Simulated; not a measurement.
# K4P4Na2In2, PBEsol: a self-consistent calculation at fixed positions

Program: an electronic-structure code (development build), plane waves with its own PAW datasets. The cell is disordered. It was generated, and needn't be a real material.

## Input

Lengths are in Å, energies in eV and positions fractional. Keys for the starting density, mixing and convergence are left out.

```yaml
crystal:
  lattice:
    - [7.678136, -1.348465, 0.544154]
    - [0.256319, 6.895916, 1.721523]
    - [-0.055485, -0.85564, 6.16871]
  atoms:
    - { symbol: K, position: [0.420934, 0.238961, 0.848514] }
    - { symbol: K, position: [0.375987, 0.827164, 0.58452] }
    - { symbol: K, position: [0.755738, 0.591676, 0.567252] }
    - { symbol: K, position: [0.288624, 0.409011, 0.338727] }
    - { symbol: P, position: [0.01029, 0.909985, 0.651219] }
    - { symbol: P, position: [0.554308, 0.758461, 0.103851] }
    - { symbol: P, position: [0.601197, 0.073704, 0.222054] }
    - { symbol: P, position: [0.135713, 0.01604, 0.288138] }
    - { symbol: Na, position: [0.744109, 0.449, 0.089137] }
    - { symbol: Na, position: [0.093867, 0.722357, 0.03458] }
    - { symbol: In, position: [0.866913, 0.183975, 0.436377] }
    - { symbol: In, position: [0.905814, 0.127458, 0.929985] }
kpoints:
  mp_grid: { grid: [3, 3, 3], shift: [0.5, 0.0, 0.0] }
magnetization:
  spin_polarized: false
scf:
  occupations: { method: fermi_dirac }
  lower_state_search: "off"
hamiltonian:
  pseudopotentials: { kind: paw }
  xc: pbesol
basis:
  ecutwfc: 420
```

## Result

- Free energy: -23026.8600 eV per cell, -1918.9050 eV per atom (its zero depends on the PAW datasets)
- Energy extrapolated to zero smearing: -23026.8072 eV per cell
- Valence electrons: 100
- k-points at the start of the run: 14
- Spin: not polarised

Electrons near each atom are the smooth valence density's integral over a sphere (radii in Å: K 1.40, P 1.39, Na 1.40, In 1.40). The spheres may overlap, only waves up to 11 Å⁻¹ are summed, and the values aren't ionic charges.

| Atom | Electrons |
|---|---|
| K 1 | 7.85 |
| K 2 | 7.90 |
| K 3 | 7.88 |
| K 4 | 7.88 |
| P 5 | 4.47 |
| P 6 | 4.23 |
| P 7 | 4.36 |
| P 8 | 4.35 |
| Na 9 | 8.39 |
| Na 10 | 8.30 |
| In 11 | 11.55 |
| In 12 | 11.43 |

Long-wave Fourier components of the smooth valence density, as its integral over the cell times exp(-iG·r), in electrons:

| h k l | d, Å | Re | Im |
|---|---|---|---|
| 1 0 0 | 7.726 | 9.70 | 10.4 |
| 0 1 0 | 7.016 | 6.34 | -9.87 |
| 0 0 1 | 6.163 | 2.36 | -6.24 |
| 1 -1 0 | 5.551 | -2.10 | 1.01 |
| 1 0 1 | 5.064 | 3.63 | 1.57 |
| 0 1 1 | 4.925 | -4.68 | 4.25 |
| 1 1 0 | 4.898 | 19.9 | -7.13 |
| 1 0 -1 | 4.604 | 2.49 | 2.61 |
| 0 1 -1 | 4.383 | 2.55 | -7.63 |
| 1 -1 -1 | 4.172 | -7.78 | -12.2 |
| 1 1 1 | 4.134 | 3.81 | 8.77 |
| 1 -1 1 | 4.079 | 3.59 | -6.16 |
| 2 0 0 | 3.863 | -4.69 | 17.2 |
| 1 1 -1 | 3.592 | 2.53 | 10.0 |

This state isn't known to be the ground state.
